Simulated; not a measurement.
# I4Cu2Bi, PBE with spin-orbit coupling: a self-consistent calculation at fixed positions

Program: an electronic-structure code (development build), plane waves with its own PAW datasets. The cell is a known structure type with other elements put in, then strained and with its atoms displaced. It was generated, and needn't be a real material.

## Input

Lengths are in Å, energies in eV and positions fractional. Keys for the starting density, mixing and convergence are left out.

```yaml
crystal:
  lattice:
    - [0.041036, 6.212701, 0.106199]
    - [6.194515, 0.041036, 0.04452]
    - [3.073039, 3.020155, -6.076506]
  atoms:
    - { symbol: I, position: [0.394996, 0.410965, 0.753406] }
    - { symbol: I, position: [0.585341, 0.100355, 0.276502] }
    - { symbol: I, position: [0.898969, 0.912263, 0.718355] }
    - { symbol: I, position: [0.136218, 0.59234, 0.278076] }
    - { symbol: Cu, position: [0.776956, 0.231751, 0.484737] }
    - { symbol: Cu, position: [0.218949, 0.752411, 0.542754] }
    - { symbol: Bi, position: [0.000306, 0.991553, 0.9997] }
kpoints:
  mp_grid: { grid: [3, 3, 3], shift: [0.5, 0.5, 0.0] }
magnetization:
  noncollinear: true
  spin_orbit: true
scf:
  occupations: { method: fermi_dirac, width: 0.1153 }
hamiltonian:
  pseudopotentials: { kind: paw_fr }
  xc: pbe
basis:
  ecutwfc: 420
```

## Result

- Free energy: -55752.2561 eV per cell, -7964.6080 eV per atom (its zero depends on the PAW datasets)
- Energy extrapolated to zero smearing: -55752.1866 eV per cell
- Valence electrons: 121
- k-points at the start of the run: 14
- Spin: spinor wavefunctions, with every site's spin moment under 0.01 μB

Electrons near each atom are the smooth valence density's integral over a sphere (radii in Å: I 1.40, Cu 1.40, Bi 1.40). The spheres may overlap, only waves up to 11 Å⁻¹ are summed, and the values aren't ionic charges.

| Atom | Electrons |
|---|---|
| I 1 | 15.14 |
| I 2 | 15.18 |
| I 3 | 15.32 |
| I 4 | 15.15 |
| Cu 5 | 18.46 |
| Cu 6 | 18.58 |
| Bi 7 | 12.97 |

Long-wave Fourier components of the smooth valence density, as its integral over the cell times exp(-iG·r), in electrons:

| h k l | d, Å | Re | Im |
|---|---|---|---|
| 0 0 1 | 6.149 | -29.7 | 3.14 |
| 1 0 0 | 5.621 | 15.6 | -3.79 |
| 0 1 0 | 5.563 | 13.8 | 0.03 |
| 0 1 1 | 5.500 | 0.65 | -0.49 |
| 1 0 1 | 5.468 | 6.89 | 1.65 |
| 1 1 1 | 4.414 | -21.5 | 11.0 |
| 1 -1 0 | 4.357 | -20.9 | 5.30 |
| 1 1 0 | 3.646 | 42.8 | 46.7 |
| 1 -1 -1 | 3.579 | 39.6 | -44.8 |
| 1 -1 1 | 3.532 | 41.7 | 39.9 |
| 1 1 2 | 3.528 | 33.3 | -47.5 |
| 1 0 -1 | 3.476 | -1.28 | -4.34 |
| 0 1 -1 | 3.441 | 10.8 | -0.48 |
| 0 1 2 | 3.396 | 25.0 | -4.41 |

This state isn't known to be the ground state.
